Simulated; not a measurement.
# Tm2As4Zn2, a composed functional: a self-consistent calculation at fixed positions

Program: an electronic-structure code (development build), plane waves with its own PAW datasets. The cell is a known structure type with other elements put in, then strained and with its atoms displaced. It was generated, and needn't be a real material.

## Input

Lengths are in Å, energies in eV and positions fractional. Keys for the starting density, mixing and convergence are left out.

```yaml
crystal:
  lattice:
    - [3.773522, -0.057501, -0.092696]
    - [-0.057501, 3.701072, -0.174429]
    - [-0.235179, -0.442544, 9.967332]
  atoms:
    - { symbol: Tm, position: [0.278234, 0.259963, 0.234481] }
    - { symbol: Tm, position: [0.73266, 0.740388, 0.762456] }
    - { symbol: As, position: [0.733383, 0.230989, 0.989617] }
    - { symbol: As, position: [0.266607, 0.734008, 0.994996] }
    - { symbol: As, position: [0.777341, 0.753196, 0.33684] }
    - { symbol: As, position: [0.262673, 0.264349, 0.670718] }
    - { symbol: Zn, position: [0.753647, 0.27059, 0.512578] }
    - { symbol: Zn, position: [0.235282, 0.735478, 0.500404] }
kpoints:
  mp_grid: { grid: [5, 5, 2], shift: [0.5, 0.0, 0.0] }
magnetization:
  spin_polarized: false
scf:
  occupations: { method: fermi_dirac }
  lower_state_search: standard
hamiltonian:
  pseudopotentials: { kind: paw }
  xc: { exchange: r2scan, correlation: pbe }
basis:
  ecutwfc: 500
```

## Result

- Free energy: -51951.1416 eV per cell, -6493.8927 eV per atom (its zero depends on the PAW datasets)
- Energy extrapolated to zero smearing: -51950.8651 eV per cell
- Valence electrons: 130
- k-points at the start of the run: 26
- Spin: not polarised

Electrons near each atom are the smooth valence density's integral over a sphere (radii in Å: Tm 1.40, As 1.40, Zn 1.40). The spheres may overlap, only waves up to 11 Å⁻¹ are summed, and the values aren't ionic charges.

| Atom | Electrons |
|---|---|
| Tm 1 | 21.02 |
| Tm 2 | 21.15 |
| As 3 | 14.26 |
| As 4 | 14.24 |
| As 5 | 14.52 |
| As 6 | 14.57 |
| Zn 7 | 11.69 |
| Zn 8 | 11.73 |

Long-wave Fourier components of the smooth valence density, as its integral over the cell times exp(-iG·r), in electrons:

| h k l | d, Å | Re | Im |
|---|---|---|---|
| 0 0 1 | 9.926 | -4.71 | 2.71 |
| 0 0 2 | 4.963 | -5.54 | 0.66 |
| 1 0 0 | 3.769 | -5.33 | 0.12 |
| 0 1 0 | 3.688 | -4.85 | 0.14 |
| 1 0 -1 | 3.584 | 11.5 | 0.64 |
| 0 1 -1 | 3.567 | 16.3 | 0.26 |
| 1 0 1 | 3.466 | -20.0 | -2.07 |
| 0 1 1 | 3.357 | -11.2 | -1.87 |
| 0 0 3 | 3.309 | 16.3 | 3.42 |
| 0 1 -2 | 3.101 | 24.8 | -0.37 |
| 1 0 -2 | 3.077 | 25.6 | -1.81 |
| 1 0 2 | 2.931 | -18.9 | 2.70 |
| 0 1 2 | 2.837 | -22.0 | 2.12 |
| 1 -1 0 | 2.682 | 13.6 | -1.11 |

This state isn't known to be the ground state.
